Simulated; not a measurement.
# Ba3As3Na3, a composed functional: a self-consistent calculation at fixed positions

Program: an electronic-structure code (development build), plane waves with its own PAW datasets. The cell is a known structure type with other elements put in, then strained and with its atoms displaced. It was generated, and needn't be a real material.

## Input

Lengths are in Å, energies in eV and positions fractional. Keys for the starting density, mixing and convergence are left out.

```yaml
crystal:
  lattice:
    - [4.130831, 6.997266, -0.079786]
    - [-3.981843, 6.911248, -0.068541]
    - [-0.006623, -0.050433, 4.718298]
  atoms:
    - { symbol: Ba, position: [0.588836, 0.43151, 0.596349] }
    - { symbol: Ba, position: [0.394102, 0.984342, 0.474342] }
    - { symbol: Ba, position: [0.020265, 0.578155, 0.556408] }
    - { symbol: As, position: [0.346101, 0.353791, 0.112784] }
    - { symbol: As, position: [0.643275, 0.68513, 0.042019] }
    - { symbol: Na, position: [0.210133, 0.772063, 0.953847] }
    - { symbol: Na, position: [0.797063, 0.936844, 0.973313] }
    - { symbol: Na, position: [0.00178, 0.189355, 0.956136] }
    - { symbol: As, position: [0.962305, 0.027771, 0.513211] }
kpoints:
  mp_grid: { grid: [2, 2, 2], shift: [0, 0, 0] }
magnetization:
  spin_polarized: false
scf:
  occupations: { method: fermi_dirac }
hamiltonian:
  pseudopotentials: { kind: paw }
  xc:
    exchange: pbe
    correlation: pbe
    exx: { coeff: 0.355, omega: 0.194 }
basis:
  ecutwfc: 420
```

## Result

The hybrid ran on the mesh above. Its free energy and density were then corrected to a 3×3×4 mesh, by adding the change that a PBE run showed between the two meshes.

- Free energy: -36909.6464 eV per cell, -4101.0718 eV per atom (its zero depends on the PAW datasets)
- Valence electrons: 102
- k-points at the start of the run: 8
- Spin: not polarised

Electrons near each atom are the smooth valence density's integral over a sphere (radii in Å: Ba 1.40, As 1.40, Na 1.40). The spheres may overlap, only waves up to 11 Å⁻¹ are summed, and the values aren't ionic charges.

| Atom | Electrons |
|---|---|
| Ba 1 | 7.40 |
| Ba 2 | 7.38 |
| Ba 3 | 7.36 |
| As 4 | 14.02 |
| As 5 | 14.10 |
| Na 6 | 8.36 |
| Na 7 | 8.35 |
| Na 8 | 8.40 |
| As 9 | 14.11 |

Long-wave Fourier components of the smooth valence density, as the integral over the cell of the density times exp(-iG·r), in electrons:

| h k l | d, Å | Re | Im |
|---|---|---|---|
| 1 0 0 | 7.072 | 4.55 | 0.87 |
| 1 1 0 | 6.952 | 9.09 | 1.45 |
| 0 1 0 | 6.942 | 5.31 | 4.18 |
| 0 0 1 | 4.718 | 15.0 | -0.49 |
| 2 1 0 | 4.061 | 25.9 | 2.04 |
| 1 -1 0 | 4.056 | 29.2 | 9.16 |
| 1 2 0 | 3.988 | 20.5 | -7.65 |
| 1 0 -1 | 3.948 | -5.05 | -9.77 |
| 1 1 -1 | 3.943 | -11.8 | -9.21 |
| 0 1 -1 | 3.917 | -5.15 | 3.53 |
| 1 0 1 | 3.901 | -15.2 | 10.4 |
| 0 1 1 | 3.886 | -11.8 | 11.7 |
| 1 1 1 | 3.865 | -4.15 | 9.82 |
| 2 0 0 | 3.536 | 5.73 | 4.18 |

This state isn't known to be the ground state.
